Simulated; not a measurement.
# Zr2Cr4, r2SCAN0: a self-consistent calculation at fixed positions

Program: an electronic-structure code (development build), plane waves with its own PAW datasets. The cell is strained, with displaced atoms. It was generated, and needn't be a real material.

## Input

Lengths are in Å, energies in eV and positions fractional. Keys for the starting density, mixing and convergence are left out.

```yaml
crystal:
  lattice:
    - [0.002941, 3.810224, 3.627873]
    - [3.691655, 0.043659, 3.587154]
    - [3.712151, 3.790001, 0.023164]
  atoms:
    - { symbol: Zr, position: [0.009184, 0.950396, 0.00872] }
    - { symbol: Zr, position: [0.192323, 0.2405, 0.309919] }
    - { symbol: Cr, position: [0.592153, 0.654097, 0.623383] }
    - { symbol: Cr, position: [0.066222, 0.620422, 0.665543] }
    - { symbol: Cr, position: [0.584354, 0.582671, 0.19314] }
    - { symbol: Cr, position: [0.573537, 0.156952, 0.66881] }
kpoints:
  mp_grid: { grid: [3, 3, 3], shift: [0, 0, 0] }
magnetization:
  spin_polarized: false
scf:
  occupations: { method: fermi_dirac, width: 0.0281 }
hamiltonian:
  pseudopotentials: { kind: paw }
  xc: r2scan0
basis:
  ecutwfc: 500
```

## Result

The hybrid ran on the mesh above. Its free energy and density were then corrected to a 4×4×4 mesh, by adding the change that an r2SCAN run showed between the two meshes.

- Free energy: -21904.3607 eV per cell, -3650.7268 eV per atom (its zero depends on the PAW datasets)
- Valence electrons: 80
- k-points at the start of the run: 14
- Spin: not polarised

Electrons near each atom are the smooth valence density's integral over a sphere (radii in Å: Zr 1.40, Cr 1.40). The spheres may overlap, only waves up to 11 Å⁻¹ are summed, and the values aren't ionic charges.

| Atom | Electrons |
|---|---|
| Zr 1 | 9.94 |
| Zr 2 | 9.94 |
| Cr 3 | 13.52 |
| Cr 4 | 13.49 |
| Cr 5 | 13.50 |
| Cr 6 | 13.53 |

Long-wave Fourier components of the smooth valence density, as the integral over the cell of the density times exp(-iG·r), in electrons:

| h k l | d, Å | Re | Im |
|---|---|---|---|
| 1 1 1 | 4.286 | -7.78 | -6.42 |
| 1 0 0 | 4.283 | -7.96 | 4.26 |
| 0 0 1 | 4.251 | -10.3 | 8.95 |
| 0 1 0 | 4.220 | -9.98 | 7.64 |
| 1 0 1 | 3.778 | 3.41 | -0.68 |
| 0 1 1 | 3.700 | 2.51 | 3.26 |
| 1 1 0 | 3.595 | 0.54 | -0.64 |
| 1 1 2 | 2.652 | 9.32 | -2.87 |
| 1 -1 0 | 2.635 | 10.3 | -4.31 |
| 2 1 1 | 2.627 | 10.1 | 0.79 |
| 1 0 -1 | 2.585 | 10.2 | -0.62 |
| 0 1 -1 | 2.582 | 10.3 | -1.40 |
| 1 2 1 | 2.572 | 8.83 | 11.3 |
| 2 1 2 | 2.277 | 16.9 | -11.0 |

This state isn't known to be the ground state. Spin polarisation was switched off, and a magnetic state may lie much lower.
